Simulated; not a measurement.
# Mn2GaPt, PBEsol: a self-consistent calculation at fixed positions

Program: an electronic-structure code (development build), plane waves with its own PAW datasets. The cell is a known structure type with other elements put in, at an estimated volume. It was generated, and needn't be a real material.

## Input

Lengths are in Å, energies in eV and positions fractional. Keys for the starting density, mixing and convergence are left out.

```yaml
crystal:
  lattice:
    - [0.0, 3.16586593, 3.16586593]
    - [3.16586593, 0.0, 3.16586593]
    - [3.16586593, 3.16586593, 0.0]
  atoms:
    - { symbol: Mn, position: [0.0, 0.0, 0.0], spin: 2.6, spin_axis: [0.0, 0.0, 1.0] }
    - { symbol: Mn, position: [0.25, 0.25, 0.25], spin: 2.6, spin_axis: [0.99987, 0.0, -0.01633] }
    - { symbol: Ga, position: [0.5, 0.5, 0.5] }
    - { symbol: Pt, position: [0.75, 0.75, 0.75] }
kpoints:
  mp_grid: { grid: [5, 5, 5], shift: [0.0, 0.0, 0.0] }
magnetization:
  noncollinear: true
  spin_orbit: false
scf:
  occupations: { method: fermi_dirac }
hamiltonian:
  pseudopotentials: { kind: paw }
  xc: pbesol
basis:
  ecutwfc: 420
```

## Result

The moments were held by a constraint that the input above leaves out: spin_locking {"lock_directions": true}.

- Free energy: -23864.8945 eV per cell, -5966.2236 eV per atom (its zero depends on the PAW datasets)
- Energy extrapolated to zero smearing: -23864.8604 eV per cell
- Valence electrons: 61
- k-points at the start of the run: 10
- Spin: spinor wavefunctions
- Total spin moment of the cell: about (3.8, 0.0, 3.8) μB

Electrons near each atom are the smooth valence density's integral over a sphere (radii in Å: Mn 1.40, Ga 1.40, Pt 1.40). The spheres may overlap, only waves up to 11 Å⁻¹ are summed, and the values aren't ionic charges. The spin moments are the program's own, under a smooth weight round each atom that overlaps its neighbours', so an atom can show some of a neighbour's spin and they needn't add up to the total.

| Atom | Electrons | Spin moment (x, y, z), μB |
|---|---|---|
| Mn 1 | 14.32 | 0.02, 0.00, 3.38 |
| Mn 2 | 14.15 | 3.37, 0.00, -0.03 |
| Ga 3 | 12.07 | -0.01, 0.00, -0.02 |
| Pt 4 | 16.96 | 0.09, 0.00, 0.17 |

Long-wave Fourier components of the smooth valence density, as the integral over the cell of the density times exp(-iG·r), in electrons:

| h k l | d, Å | Re | Im |
|---|---|---|---|
| 0 1 0 | 3.656 | 1.52 | 1.20 |
| 1 0 0 | 3.656 | 1.52 | 1.20 |
| 1 1 1 | 3.656 | 1.52 | -1.20 |
| 0 0 1 | 3.656 | 1.52 | 1.20 |
| 0 1 1 | 3.166 | -2.05 | 0.00 |
| 1 0 1 | 3.166 | -2.05 | 0.00 |
| 1 1 0 | 3.166 | -2.05 | 0.00 |
| 0 1 -1 | 2.239 | 31.8 | 0.00 |
| 1 0 -1 | 2.239 | 31.8 | 0.00 |
| 1 1 2 | 2.239 | 31.8 | 0.00 |
| 1 2 1 | 2.239 | 31.8 | 0.00 |
| 1 -1 0 | 2.239 | 31.8 | 0.00 |
| 2 1 1 | 2.239 | 31.8 | 0.00 |
| 0 2 1 | 1.909 | 0.48 | 1.38 |
